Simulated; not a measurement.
# Ni2Si2, PBE0: a self-consistent calculation at fixed positions

Program: an electronic-structure code (development build), plane waves with its own PAW datasets. The cell matches entry 2300377 of the Crystallography Open Database, at 1.008 times its volume per atom.

## Input

Lengths are in Å, energies in eV and positions fractional. Keys for the starting density, mixing and convergence are left out.

```yaml
crystal:
  lattice:
    - [3.28172851, 0.0, 0.0]
    - [0.0, 3.03422794, 0.0]
    - [0.0, 0.0, 4.70956864]
  atoms:
    - { symbol: Ni, position: [0.25, 0.25, 0.34422], spin: 2.0 }
    - { symbol: Ni, position: [0.75, 0.75, 0.65578], spin: 2.0 }
    - { symbol: Si, position: [0.25, 0.25, 0.8423] }
    - { symbol: Si, position: [0.75, 0.75, 0.1577] }
kpoints:
  mp_grid: { grid: [3, 4, 2], shift: [0, 0, 0] }
magnetization:
  spin_polarized: true
scf:
  occupations: { method: gaussian, width: 0.0424 }
hamiltonian:
  pseudopotentials: { kind: paw }
  xc: pbe0
basis:
  ecutwfc: 420
```

## Result

The hybrid ran on the mesh above. Its free energy and density were then corrected to a 6×6×4 mesh, by adding the change that a PBE run showed between the two meshes.

- Free energy: -12950.4896 eV per cell, -3237.6224 eV per atom (its zero depends on the PAW datasets)
- Valence electrons: 44
- k-points at the start of the run: 12
- Spin: collinear
- Total spin moment of the cell: about 0.0 μB

Electrons near each atom are the smooth valence density's integral over a sphere (radii in Å: Ni 1.38, Si 1.40). The spheres may overlap, only waves up to 11 Å⁻¹ are summed, and the values aren't ionic charges. The spin moments are the program's own, from other spheres that don't overlap.

| Atom | Electrons | Spin moment, μB |
|---|---|---|
| Ni 1 | 18.19 | 0.17 |
| Ni 2 | 18.19 | 0.17 |
| Si 3 | 3.71 | 0.01 |
| Si 4 | 3.71 | 0.01 |

Long-wave Fourier components of the smooth valence density, as its integral over the cell times exp(-iG·r), in electrons:

| h k l | d, Å | Re | Im |
|---|---|---|---|
| 0 0 1 | 4.710 | -15.2 | 0.00 |
| 1 0 1 | 2.692 | -20.3 | 0.00 |
| 1 0 -1 | 2.692 | 20.3 | 0.00 |
| 0 1 1 | 2.551 | -19.9 | 0.00 |
| 0 1 -1 | 2.551 | 19.9 | 0.00 |
| 0 0 2 | 2.355 | -9.36 | 0.00 |
| 1 1 0 | 2.228 | -23.3 | 0.00 |
| 1 -1 0 | 2.228 | 23.3 | 0.00 |
| 1 1 1 | 2.014 | 11.7 | 0.00 |
| 1 1 -1 | 2.014 | 11.7 | 0.00 |
| 1 -1 1 | 2.014 | -11.7 | 0.00 |
| 1 -1 -1 | 2.014 | -11.7 | 0.00 |
| 1 0 2 | 1.913 | 18.5 | 0.00 |
| 1 0 -2 | 1.913 | -18.5 | 0.00 |

This state isn't known to be the ground state.
